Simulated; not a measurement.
# Rb2SeCl6, a composed functional: a self-consistent calculation at fixed positions

Program: an electronic-structure code (development build), plane waves with its own PAW datasets. The cell is a slab in vacuum. It was generated, and needn't be a real material.

## Input

Lengths are in Å, energies in eV and positions fractional. Keys for the starting density, mixing and convergence are left out.

```yaml
crystal:
  lattice:
    - [7.321323, 0.0, 0.0]
    - [-0.020157, -10.360546, 0.0]
    - [0.0, 0.0, 19.06941267]
  atoms:
    - { symbol: Rb, position: [0.352237, 0.354734, 0.44574] }
    - { symbol: Rb, position: [0.371483, 0.853651, 0.4627502] }
    - { symbol: Se, position: [0.851384, 0.115727, 0.45763551] }
    - { symbol: Cl, position: [0.600822, 0.130316, 0.55426] }
    - { symbol: Cl, position: [0.162424, 0.62656, 0.54959579] }
    - { symbol: Cl, position: [0.625568, 0.642595, 0.54316864] }
    - { symbol: Cl, position: [0.112364, 0.141061, 0.55136298] }
    - { symbol: Cl, position: [0.860723, 0.330205, 0.44801002] }
    - { symbol: Cl, position: [0.898167, 0.893008, 0.44849519] }
kpoints:
  mp_grid: { grid: [3, 2, 1], shift: [0.0, 0.0, 0.0] }
magnetization:
  spin_polarized: false
scf:
  occupations: { method: gaussian, width: 0.0569 }
  lower_state_search: "off"
hamiltonian:
  pseudopotentials: { kind: paw }
  xc:
    exchange: { pbe: { weight: 1.0, kappa: 0.573, mu: 0.1597 } }
    correlation: pbe
efield:
  axis: 3
  dipole_correction: true
basis:
  ecutwfc: 420
```

## Result

- Free energy: -18287.0028 eV per cell, -2031.8892 eV per atom (its zero depends on the PAW datasets)
- Energy extrapolated to zero smearing: -18286.9884 eV per cell
- Valence electrons: 76
- k-points at the start of the run: 4
- Spin: not polarised

Electrons near each atom are the smooth valence density's integral over a sphere (radii in Å: Rb 1.40, Se 1.40, Cl 1.28). The spheres may overlap, only waves up to 11 Å⁻¹ are summed, and the values aren't ionic charges.

| Atom | Electrons |
|---|---|
| Rb 1 | 7.41 |
| Rb 2 | 7.43 |
| Se 3 | 14.77 |
| Cl 4 | 6.01 |
| Cl 5 | 6.00 |
| Cl 6 | 5.99 |
| Cl 7 | 6.02 |
| Cl 8 | 6.19 |
| Cl 9 | 6.14 |

Long-wave Fourier components of the smooth valence density, as the integral over the cell of the density times exp(-iG·r), in electrons:

| h k l | d, Å | Re | Im |
|---|---|---|---|
| 0 0 1 | 19.069 | -71.3 | -4.66 |
| 0 1 0 | 10.361 | 13.1 | -11.6 |
| 0 0 2 | 9.535 | 58.5 | 8.65 |
| 0 1 1 | 9.104 | -15.9 | 7.83 |
| 0 1 -1 | 9.104 | -9.04 | 13.5 |
| 1 0 0 | 7.321 | 6.85 | 7.83 |
| 0 1 2 | 7.016 | 17.1 | -2.86 |
| 0 1 -2 | 7.016 | 4.46 | -13.7 |
| 1 0 1 | 6.835 | -3.23 | -10.3 |
| 1 0 -1 | 6.835 | -9.59 | -4.54 |
| 0 0 3 | 6.356 | -40.5 | -11.5 |
| 1 -1 0 | 5.985 | -1.00 | 17.8 |
| 1 1 0 | 5.974 | 16.6 | 2.72 |
| 1 0 2 | 5.807 | -0.63 | 11.6 |

This state isn't known to be the ground state.
